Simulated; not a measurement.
# Nd2Bi2, a composed functional: a self-consistent calculation at fixed positions

Program: an electronic-structure code (development build), plane waves with its own PAW datasets. The cell is disordered. It was generated, and needn't be a real material.

## Input

Lengths are in Å, energies in eV and positions fractional. Keys for the starting density, mixing and convergence are left out.

```yaml
crystal:
  lattice:
    - [4.629498, 0.225172, 0.715831]
    - [-0.18124, 5.185223, 0.522683]
    - [0.304979, -0.514042, 5.591655]
  atoms:
    - { symbol: Nd, position: [0.436663, 0.014767, 0.587455] }
    - { symbol: Nd, position: [0.411233, 0.469192, 0.112264] }
    - { symbol: Bi, position: [0.855941, 0.504113, 0.56326] }
    - { symbol: Bi, position: [0.832618, 0.959054, 0.011159] }
kpoints:
  mp_grid: { grid: [4, 4, 3], shift: [0.5, 0.0, 0.5] }
magnetization:
  spin_polarized: false
scf:
  occupations: { method: methfessel_paxton, width: 0.0141 }
hamiltonian:
  pseudopotentials: { kind: paw }
  xc: { exchange: r2scan, correlation: pbesol }
basis:
  ecutwfc: 500
```

## Result

- Free energy: -39560.0009 eV per cell, -9890.0002 eV per atom (its zero depends on the PAW datasets)
- Energy extrapolated to zero smearing: -39560.0009 eV per cell
- Valence electrons: 58
- k-points at the start of the run: 24
- Spin: not polarised

Electrons near each atom are the smooth valence density's integral over a sphere (radii in Å: Nd 1.40, Bi 1.40). The spheres may overlap, only waves up to 11 Å⁻¹ are summed, and the values aren't ionic charges.

| Atom | Electrons |
|---|---|
| Nd 1 | 11.52 |
| Nd 2 | 11.51 |
| Bi 3 | 12.99 |
| Bi 4 | 12.99 |

Long-wave Fourier components of the smooth valence density, as its integral over the cell times exp(-iG·r), in electrons:

| h k l | d, Å | Re | Im |
|---|---|---|---|
| 0 0 1 | 5.509 | -0.07 | 2.49 |
| 0 1 0 | 5.213 | -0.22 | 0.35 |
| 1 0 0 | 4.593 | -4.68 | 9.86 |
| 1 0 1 | 3.938 | -3.24 | 3.47 |
| 0 1 1 | 3.788 | 4.84 | 6.94 |
| 0 1 -1 | 3.784 | 5.95 | -3.47 |
| 1 1 0 | 3.495 | -5.20 | 4.81 |
| 1 -1 0 | 3.399 | 1.30 | -1.67 |
| 1 0 -1 | 3.224 | 3.40 | -1.51 |
| 1 1 1 | 3.180 | 24.2 | 10.5 |
| 1 -1 1 | 3.105 | 26.6 | 6.88 |
| 1 1 -1 | 2.765 | 8.00 | 24.1 |
| 0 0 2 | 2.754 | 15.7 | -17.1 |
| 1 -1 -1 | 2.719 | 11.9 | 22.1 |

This state isn't known to be the ground state.
